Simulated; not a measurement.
# Pd2O2, r2SCAN: a self-consistent calculation at fixed positions

Program: an electronic-structure code (development build), plane waves with its own PAW datasets. The cell is a known structure type with other elements put in, at an estimated volume. It was generated, and needn't be a real material.

## Input

Lengths are in Å, energies in eV and positions fractional. Keys for the starting density, mixing and convergence are left out.

```yaml
crystal:
  lattice:
    - [4.59012983, 2.29506492, 2.29506492]
    - [2.29506492, 4.59012983, 2.29506492]
    - [2.29506492, 2.29506492, 4.59012983]
  atoms:
    - { symbol: Pd, position: [0.0, 0.0, 0.0], spin: 2.0 }
    - { symbol: Pd, position: [0.5, 0.5, 0.5], spin: 2.0 }
    - { symbol: O, position: [0.25, 0.25, 0.25] }
    - { symbol: O, position: [0.75, 0.75, 0.75] }
kpoints:
  mp_grid: { grid: [6, 6, 6], shift: [0.5, 0.5, 0.5] }
magnetization:
  spin_polarized: true
scf:
  occupations: { method: fermi_dirac, width: 0.023 }
hamiltonian:
  pseudopotentials: { kind: paw }
  xc: r2scan
basis:
  ecutwfc: 500
```

## Result

- Free energy: -15104.0647 eV per cell, -3776.0162 eV per atom (its zero depends on the PAW datasets)
- Energy extrapolated to zero smearing: -15104.0647 eV per cell
- Valence electrons: 48
- k-points at the start of the run: 108 (the crystal's symmetry wasn't imposed)
- Spin: collinear
- Total spin moment of the cell: about 0.0 μB

Electrons near each atom are the smooth valence density's integral over a sphere (radii in Å: Pd 1.40, O 0.95). The spheres may overlap, only waves up to 11 Å⁻¹ are summed, and the values aren't ionic charges. The spin moments are the program's own, from other spheres that don't overlap.

| Atom | Electrons | Spin moment, μB |
|---|---|---|
| Pd 1 | 17.00 | -1.01 |
| Pd 2 | 17.00 | 1.01 |
| O 3 | 5.57 | 0.00 |
| O 4 | 5.57 | 0.00 |

Long-wave Fourier components of the smooth valence density, as the integral over the cell of the density times exp(-iG·r), in electrons:

| h k l | d, Å | Re | Im |
|---|---|---|---|
| 2 2 2 | 2.650 | 12.8 | 0.00 |
| 1 0 1 | 2.650 | 12.8 | 0.00 |
| 1 1 0 | 2.650 | 12.8 | 0.00 |
| 0 1 1 | 2.650 | 12.8 | 0.00 |
| 1 1 2 | 2.295 | 24.9 | 0.00 |
| 1 2 1 | 2.295 | 24.9 | 0.00 |
| 2 1 1 | 2.295 | 24.9 | 0.00 |
| 3 2 3 | 1.623 | 14.4 | 0.00 |
| 2 3 3 | 1.623 | 14.4 | 0.00 |
| 3 3 2 | 1.623 | 14.4 | 0.00 |
| 0 1 -1 | 1.623 | 14.4 | 0.00 |
| 1 0 -1 | 1.623 | 14.4 | 0.00 |
| 1 -1 0 | 1.623 | 14.4 | 0.00 |
| 3 3 4 | 1.384 | 3.89 | 0.00 |

This state isn't known to be the ground state.
